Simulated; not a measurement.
# Pd3Sn, r2SCAN: a self-consistent calculation at fixed positions

Program: an electronic-structure code (development build), plane waves with its own PAW datasets. The cell matches entry 1522849 of the Crystallography Open Database, at 0.986 times its volume per atom.

## Input

Lengths are in Å, energies in eV and positions fractional. Keys for the starting density, mixing and convergence are left out.

```yaml
crystal:
  lattice:
    - [4.05087228, 0.0, 0.0]
    - [0.0, 4.05087228, 0.0]
    - [0.0, 0.0, 3.70251717]
  atoms:
    - { symbol: Pd, position: [0.0, 0.5, 0.5] }
    - { symbol: Pd, position: [0.5, 0.0, 0.5] }
    - { symbol: Sn, position: [0.0, 0.0, 0.0] }
    - { symbol: Pd, position: [0.5, 0.5, 0.0] }
kpoints:
  mp_grid: { grid: [5, 5, 5], shift: [0.0, 0.0, 0.5] }
magnetization:
  spin_polarized: true
scf:
  occupations: { method: fermi_dirac, width: 0.1099 }
hamiltonian:
  pseudopotentials: { kind: paw }
  xc: r2scan
basis:
  ecutwfc: 500
```

## Result

- Free energy: -26997.7151 eV per cell, -6749.4288 eV per atom (its zero depends on the PAW datasets)
- Energy extrapolated to zero smearing: -26997.6946 eV per cell
- Valence electrons: 68
- k-points at the start of the run: 18
- Spin: collinear, with every site's spin moment under 0.01 μB

Electrons near each atom are the smooth valence density's integral over a sphere (radii in Å: Pd 1.40, Sn 1.40). The spheres may overlap, only waves up to 11 Å⁻¹ are summed, and the values aren't ionic charges.

| Atom | Electrons |
|---|---|
| Pd 1 | 17.53 |
| Pd 2 | 17.53 |
| Sn 3 | 12.44 |
| Pd 4 | 17.50 |

Long-wave Fourier components of the smooth valence density, as the integral over the cell of the density times exp(-iG·r), in electrons:

| h k l | d, Å | Re | Im |
|---|---|---|---|
| 0 1 0 | 4.051 | -4.05 | 0.00 |
| 1 0 0 | 4.051 | -4.05 | 0.00 |
| 0 0 1 | 3.703 | -3.93 | 0.00 |
| 1 1 0 | 2.864 | -3.44 | 0.00 |
| 1 -1 0 | 2.864 | -3.44 | 0.00 |
| 0 1 1 | 2.733 | -3.32 | 0.00 |
| 0 1 -1 | 2.733 | -3.32 | 0.00 |
| 1 0 1 | 2.733 | -3.32 | 0.00 |
| 1 0 -1 | 2.733 | -3.32 | 0.00 |
| 1 1 1 | 2.266 | 32.5 | 0.00 |
| 1 1 -1 | 2.266 | 32.5 | 0.00 |
| 1 -1 1 | 2.266 | 32.5 | 0.00 |
| 1 -1 -1 | 2.266 | 32.5 | 0.00 |
| 0 2 0 | 2.025 | 27.9 | 0.00 |

This state isn't known to be the ground state.
